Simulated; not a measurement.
# Cu2GeZnSe4Cd, RPBE with spin-orbit coupling: a self-consistent calculation at fixed positions

Program: an electronic-structure code (development build), plane waves with its own PAW datasets. The cell is a crystal's, with a point defect. It was generated, and needn't be a real material.

## Input

Lengths are in Å, energies in eV and positions fractional. Keys for the starting density, mixing and convergence are left out.

```yaml
crystal:
  lattice:
    - [0.05538, 5.723699, -0.081026]
    - [5.817791, 0.05538, -0.029809]
    - [2.965929, 2.969301, -5.748522]
  atoms:
    - { symbol: Cu, position: [0.222998, 0.734596, 0.505672] }
    - { symbol: Cu, position: [0.776104, 0.306266, 0.528791] }
    - { symbol: Ge, position: [0.58749, 0.52002, 0.946682] }
    - { symbol: Zn, position: [0.026364, 0.990585, 0.992695] }
    - { symbol: Se, position: [0.353293, 0.343172, 0.807383] }
    - { symbol: Se, position: [0.691931, 0.154615, 0.19484] }
    - { symbol: Se, position: [0.875124, 0.86433, 0.755009] }
    - { symbol: Se, position: [0.170107, 0.652404, 0.222411] }
    - { symbol: Cd, position: [0.736803, 0.779897, 0.468723] }
kpoints:
  mp_grid: { grid: [4, 4, 3], shift: [0.0, 0.5, 0.0] }
magnetization:
  noncollinear: true
  spin_orbit: true
scf:
  occupations: { method: fermi_dirac }
hamiltonian:
  pseudopotentials: { kind: paw_fr }
  xc: rpbe
basis:
  ecutwfc: 420
```

## Result

- Free energy: -51051.1831 eV per cell, -5672.3537 eV per atom (its zero depends on the PAW datasets)
- Energy extrapolated to zero smearing: -51051.1437 eV per cell
- Valence electrons: 148
- k-points at the start of the run: 24
- Spin: spinor wavefunctions, with every site's spin moment under 0.01 μB

Electrons near each atom are the smooth valence density's integral over a sphere (radii in Å: Cu 1.40, Ge 1.40, Zn 1.40, Se 1.40, Cd 1.40). The spheres may overlap, only waves up to 11 Å⁻¹ are summed, and the values aren't ionic charges.

| Atom | Electrons |
|---|---|
| Cu 1 | 18.42 |
| Cu 2 | 18.40 |
| Ge 3 | 13.34 |
| Zn 4 | 11.64 |
| Se 5 | 15.22 |
| Se 6 | 15.31 |
| Se 7 | 15.45 |
| Se 8 | 15.18 |
| Cd 9 | 19.08 |

Long-wave Fourier components of the smooth valence density, as its integral over the cell times exp(-iG·r), in electrons:

| h k l | d, Å | Re | Im |
|---|---|---|---|
| 0 0 1 | 5.691 | -16.9 | 4.92 |
| 0 1 1 | 5.200 | 8.22 | -24.2 |
| 1 0 1 | 5.170 | -7.19 | -15.6 |
| 0 1 0 | 5.159 | -4.65 | 18.6 |
| 1 0 0 | 5.055 | 7.40 | 21.0 |
| 1 1 1 | 4.118 | 6.69 | -3.08 |
| 1 -1 0 | 4.041 | 2.84 | -4.04 |
| 1 1 2 | 3.380 | 25.5 | -59.0 |
| 1 -1 1 | 3.315 | 40.3 | 37.0 |
| 1 1 0 | 3.294 | 37.3 | 33.0 |
| 1 -1 -1 | 3.275 | 24.1 | -46.3 |
| 1 0 2 | 3.204 | 5.33 | 5.32 |
| 0 1 2 | 3.192 | -11.7 | 5.05 |
| 0 1 -1 | 3.164 | -2.37 | -15.0 |

This state isn't known to be the ground state.
